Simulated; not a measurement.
# Se2Yb2, PBE: a self-consistent calculation at fixed positions

Program: an electronic-structure code (development build), plane waves with its own PAW datasets. The cell is a known structure type with other elements put in, then strained and with its atoms displaced. It was generated, and needn't be a real material.

## Input

Lengths are in Å, energies in eV and positions fractional. Keys for the starting density, mixing and convergence are left out.

```yaml
crystal:
  lattice:
    - [4.849624, -0.003122, 0.00488]
    - [-0.003122, 4.850866, -0.009561]
    - [0.004264, -0.008354, 4.238888]
  atoms:
    - { symbol: Se, position: [0.978214, 0.005126, 0.964874] }
    - { symbol: Se, position: [0.549556, 0.492187, 0.015347] }
    - { symbol: Yb, position: [0.010055, 0.4563, 0.515778] }
    - { symbol: Yb, position: [0.537803, 0.025104, 0.526155] }
kpoints:
  mp_grid: { grid: [4, 4, 4], shift: [0.5, 0.5, 0.0] }
magnetization:
  spin_polarized: false
scf:
  occupations: { method: gaussian, width: 0.0318 }
  lower_state_search: "off"
hamiltonian:
  pseudopotentials: { kind: paw }
  xc: pbe
basis:
  ecutwfc: 420
```

## Result

- Free energy: -38532.9784 eV per cell, -9633.2446 eV per atom (its zero depends on the PAW datasets)
- Energy extrapolated to zero smearing: -38532.9776 eV per cell
- Valence electrons: 80
- k-points at the start of the run: 32
- Spin: not polarised

Electrons near each atom are the smooth valence density's integral over a sphere (radii in Å: Se 1.40, Yb 1.40). The spheres may overlap, only waves up to 11 Å⁻¹ are summed, and the values aren't ionic charges.

| Atom | Electrons |
|---|---|
| Se 1 | 15.08 |
| Se 2 | 15.04 |
| Yb 3 | 22.05 |
| Yb 4 | 22.06 |

Long-wave Fourier components of the smooth valence density, as its integral over the cell times exp(-iG·r), in electrons:

| h k l | d, Å | Re | Im |
|---|---|---|---|
| 0 1 0 | 4.851 | 0.52 | -9.82 |
| 1 0 0 | 4.850 | 1.06 | 9.56 |
| 0 0 1 | 4.239 | -12.4 | 6.73 |
| 1 -1 0 | 3.432 | -11.5 | 5.10 |
| 1 1 0 | 3.427 | -10.3 | 1.26 |
| 0 1 -1 | 3.198 | -1.44 | 1.62 |
| 1 0 1 | 3.195 | -0.95 | 4.56 |
| 1 0 -1 | 3.188 | 0.19 | -0.51 |
| 0 1 1 | 3.186 | 0.44 | 11.1 |
| 1 -1 1 | 2.673 | 47.1 | -10.8 |
| 1 1 -1 | 2.667 | 49.3 | -1.66 |
| 1 1 1 | 2.663 | 47.0 | -6.70 |
| 1 -1 -1 | 2.662 | 49.8 | -5.47 |
| 0 2 0 | 2.425 | 44.3 | 3.33 |

This state isn't known to be the ground state.
